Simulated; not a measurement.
# F6SnFe, PBE +U: a self-consistent calculation at fixed positions

Program: an electronic-structure code (development build), plane waves with its own PAW datasets. The cell is a crystal's, with a point defect. It was generated, and needn't be a real material.

## Input

Lengths are in Å, energies in eV and positions fractional. Keys for the starting density, mixing and convergence are left out.

```yaml
crystal:
  lattice:
    - [5.329178, 0.033626, -0.000222]
    - [-2.635468, 4.557348, 0.141248]
    - [-2.655079, 1.65287, 4.817571]
  atoms:
    - { symbol: F, position: [0.40337, 0.979657, 0.239467] }
    - { symbol: F, position: [0.016886, 0.191675, 0.250588] }
    - { symbol: F, position: [0.809134, 0.588306, 0.240099] }
    - { symbol: F, position: [0.580834, 0.021624, 0.75669] }
    - { symbol: Sn, position: [0.982121, 0.80604, 0.746827] }
    - { symbol: F, position: [0.194388, 0.426539, 0.75536] }
    - { symbol: Fe, position: [0.501206, 0.488032, 0.505932], spin: 4.0 }
    - { symbol: F, position: [0.998822, 0.999557, 0.990842] }
kpoints:
  mp_grid: { grid: [4, 4, 4], shift: [0.5, 0.0, 0.5] }
magnetization:
  spin_polarized: true
scf:
  occupations: { method: fermi_dirac }
hamiltonian:
  pseudopotentials: { kind: paw }
  xc: pbe
  hubbard:
    projectors: all-electron-ortho-atomic
    sites: [{ species: Fe, l: d, u: 3.52, j: 0.6 }]
basis:
  ecutwfc: 420
```

## Result

- Free energy: -15343.7451 eV per cell, -1917.9681 eV per atom (its zero depends on the PAW datasets)
- Energy extrapolated to zero smearing: -15343.7188 eV per cell
- Valence electrons: 72
- k-points at the start of the run: 32
- Spin: collinear
- Total spin moment of the cell: about 2.0 μB

Electrons near each atom are the smooth valence density's integral over a sphere (radii in Å: F 0.96, Sn 1.40, Fe 1.40). The spheres may overlap, only waves up to 11 Å⁻¹ are summed, and the values aren't ionic charges. The spin moments are the program's own, from other spheres that don't overlap.

| Atom | Electrons | Spin moment, μB |
|---|---|---|
| F 1 | 6.49 | -0.37 |
| F 2 | 6.57 | -0.04 |
| F 3 | 6.51 | -0.37 |
| F 4 | 6.56 | -0.11 |
| Sn 5 | 11.92 | 0.01 |
| F 6 | 6.55 | -0.23 |
| Fe 7 | 14.68 | 3.49 |
| F 8 | 6.51 | -0.62 |

Eigenvalues of the Hubbard occupation matrices (spin up; spin down):

- Fe 7 3d: 0.97 0.99 0.99 1.00 1.00; 0.02 0.02 0.09 0.14 0.98

Long-wave Fourier components of the smooth valence density, as its integral over the cell times exp(-iG·r), in electrons:

| h k l | d, Å | Re | Im |
|---|---|---|---|
| 0 0 1 | 4.764 | -6.15 | 5.05 |
| 1 0 0 | 4.443 | 3.25 | 0.21 |
| 1 -1 -1 | 4.400 | -4.76 | -0.77 |
| 0 1 0 | 4.276 | 0.25 | 3.09 |
| 0 1 1 | 3.960 | 11.3 | 1.43 |
| 1 0 -1 | 3.832 | 14.5 | -2.77 |
| 1 -1 0 | 3.801 | 16.1 | -4.60 |
| 1 0 1 | 2.871 | 18.2 | 1.82 |
| 1 -1 -2 | 2.860 | 20.1 | 1.90 |
| 0 1 -1 | 2.734 | 21.2 | 0.40 |
| 2 -1 -1 | 2.664 | -0.43 | -2.86 |
| 1 1 0 | 2.658 | 2.72 | 2.93 |
| 1 -2 -1 | 2.630 | 0.58 | -0.22 |
| 0 1 2 | 2.493 | -9.55 | -1.60 |

This state isn't known to be the ground state.
